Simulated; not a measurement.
# Ba2Au4Se4, a composed functional: a self-consistent calculation at fixed positions

Program: an electronic-structure code (development build), plane waves with its own PAW datasets. The cell is a known structure type with other elements put in, then strained and with its atoms displaced. It was generated, and needn't be a real material.

## Input

Lengths are in Å, energies in eV and positions fractional. Keys for the starting density, mixing and convergence are left out.

```yaml
crystal:
  lattice:
    - [0.033074, 6.463408, -0.127307]
    - [6.795069, 0.033074, -0.034981]
    - [3.449074, 3.375625, -6.688869]
  atoms:
    - { symbol: Ba, position: [0.372781, 0.620924, 0.747671] }
    - { symbol: Ba, position: [0.617169, 0.382702, 0.245391] }
    - { symbol: Au, position: [0.015284, 0.506823, 0.490693] }
    - { symbol: Au, position: [0.497131, 0.004024, 0.998526] }
    - { symbol: Au, position: [0.992564, 0.003433, 0.502185] }
    - { symbol: Au, position: [0.007574, 0.006579, 0.998284] }
    - { symbol: Se, position: [0.128694, 0.374652, 0.246828] }
    - { symbol: Se, position: [0.376074, 0.119279, 0.747944] }
    - { symbol: Se, position: [0.866863, 0.614202, 0.762272] }
    - { symbol: Se, position: [0.630647, 0.874549, 0.254257] }
kpoints:
  mp_grid: { grid: [3, 3, 3], shift: [0.5, 0.0, 0.0] }
magnetization:
  spin_polarized: false
scf:
  occupations: { method: fermi_dirac, width: 0.0676 }
  lower_state_search: "off"
hamiltonian:
  pseudopotentials: { kind: paw }
  xc: { exchange: r2scan, correlation: pbesol }
basis:
  ecutwfc: 500
```

## Result

- Free energy: -86604.9274 eV per cell, -8660.4927 eV per atom (its zero depends on the PAW datasets)
- Energy extrapolated to zero smearing: -86604.9274 eV per cell
- Valence electrons: 160
- k-points at the start of the run: 14
- Spin: not polarised

Electrons near each atom are the smooth valence density's integral over a sphere (radii in Å: Ba 1.40, Au 1.40, Se 1.40). The spheres may overlap, only waves up to 11 Å⁻¹ are summed, and the values aren't ionic charges.

| Atom | Electrons |
|---|---|
| Ba 1 | 7.33 |
| Ba 2 | 7.33 |
| Au 3 | 17.89 |
| Au 4 | 17.91 |
| Au 5 | 17.90 |
| Au 6 | 18.13 |
| Se 7 | 15.37 |
| Se 8 | 15.49 |
| Se 9 | 15.27 |
| Se 10 | 15.38 |

Long-wave Fourier components of the smooth valence density, as its integral over the cell times exp(-iG·r), in electrons:

| h k l | d, Å | Re | Im |
|---|---|---|---|
| 0 0 1 | 6.604 | 0.97 | -0.45 |
| 0 1 1 | 6.067 | 22.5 | 0.07 |
| 0 1 0 | 6.017 | 22.6 | -0.97 |
| 1 0 1 | 5.894 | -22.6 | -0.74 |
| 1 0 0 | 5.716 | 22.3 | -1.51 |
| 1 1 1 | 4.704 | 1.70 | -2.66 |
| 1 -1 0 | 4.659 | 0.70 | 1.13 |
| 1 1 2 | 3.897 | 40.3 | -2.07 |
| 1 -1 1 | 3.845 | 40.2 | -4.45 |
| 1 -1 -1 | 3.770 | -39.9 | -2.56 |
| 1 1 0 | 3.769 | -39.8 | 0.15 |
| 0 1 2 | 3.712 | 32.0 | -2.30 |
| 1 0 2 | 3.706 | 32.1 | 0.43 |
| 0 1 -1 | 3.678 | 31.8 | -2.11 |

This state isn't known to be the ground state.
